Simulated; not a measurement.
# Cd3V12, r2SCAN: a self-consistent calculation at fixed positions

Program: an electronic-structure code (development build), plane waves with its own PAW datasets. The cell is a known structure type with other elements put in, at an estimated volume. It was generated, and needn't be a real material.

## Input

Lengths are in Å, energies in eV and positions fractional. Keys for the starting density, mixing and convergence are left out.

```yaml
crystal:
  lattice:
    - [5.389495, 0.0, 0.0]
    - [2.694748, -9.098313, 0.0]
    - [0.960159, 0.0, -5.253676]
  atoms:
    - { symbol: Cd, position: [0.28855, 0.2735, 0.1911] }
    - { symbol: Cd, position: [0.56205, 0.7265, 0.1911] }
    - { symbol: V, position: [0.2655, 0.0, 0.0048] }
    - { symbol: Cd, position: [0.7728, 0.0, 0.8505] }
    - { symbol: V, position: [0.6177, 0.0, 0.3647] }
    - { symbol: V, position: [0.8149, 0.2366, 0.0771] }
    - { symbol: V, position: [0.0515, 0.7634, 0.0771] }
    - { symbol: V, position: [0.4526, 0.2454, 0.6757] }
    - { symbol: V, position: [0.698, 0.7546, 0.6757] }
    - { symbol: V, position: [0.0236, 0.153, 0.5442] }
    - { symbol: V, position: [0.1766, 0.847, 0.5442] }
    - { symbol: V, position: [0.8379, 0.4672, 0.4379] }
    - { symbol: V, position: [0.3051, 0.5328, 0.4379] }
    - { symbol: V, position: [0.9929, 0.4924, 0.924] }
    - { symbol: V, position: [0.4853, 0.5076, 0.924] }
kpoints:
  mp_grid: { grid: [4, 2, 4], shift: [0.5, 0.0, 0.0] }
magnetization:
  spin_polarized: false
scf:
  occupations: { method: methfessel_paxton, width: 0.0448 }
  lower_state_search: "off"
hamiltonian:
  pseudopotentials: { kind: paw }
  xc: r2scan
basis:
  ecutwfc: 500
```

## Result

- Free energy: -59799.2161 eV per cell, -3986.6144 eV per atom (its zero depends on the PAW datasets)
- Energy extrapolated to zero smearing: -59799.2159 eV per cell
- Valence electrons: 216
- k-points at the start of the run: 16
- Spin: not polarised

Electrons near each atom are the smooth valence density's integral over a sphere (radii in Å: Cd 1.40, V 1.40). The spheres may overlap, only waves up to 11 Å⁻¹ are summed, and the values aren't ionic charges.

| Atom | Electrons |
|---|---|
| Cd 1 | 19.19 |
| Cd 2 | 19.19 |
| V 3 | 11.90 |
| Cd 4 | 19.30 |
| V 5 | 11.91 |
| V 6 | 11.95 |
| V 7 | 11.95 |
| V 8 | 11.91 |
| V 9 | 11.91 |
| V 10 | 11.98 |
| V 11 | 11.98 |
| V 12 | 11.94 |
| V 13 | 11.94 |
| V 14 | 12.02 |
| V 15 | 12.02 |

Long-wave Fourier components of the smooth valence density, as its integral over the cell times exp(-iG·r), in electrons:

| h k l | d, Å | Re | Im |
|---|---|---|---|
| 0 1 0 | 9.098 | 6.25 | 0.00 |
| 0 0 1 | 5.254 | 14.0 | -9.74 |
| 1 0 0 | 5.090 | -8.19 | 4.14 |
| 1 1 0 | 5.090 | -8.19 | 4.14 |
| 0 1 1 | 4.550 | 1.66 | 10.9 |
| 0 1 -1 | 4.550 | 1.66 | -10.9 |
| 0 2 0 | 4.549 | -2.86 | 0.00 |
| 1 1 1 | 4.019 | -16.2 | 14.4 |
| 1 0 1 | 4.019 | -16.2 | 14.4 |
| 1 2 0 | 3.992 | 15.1 | 15.9 |
| 1 -1 0 | 3.992 | 15.1 | 15.9 |
| 0 2 1 | 3.439 | 0.59 | 23.3 |
| 0 2 -1 | 3.439 | 0.58 | -23.3 |
| 1 2 1 | 3.408 | 8.21 | 1.36 |

This state isn't known to be the ground state.
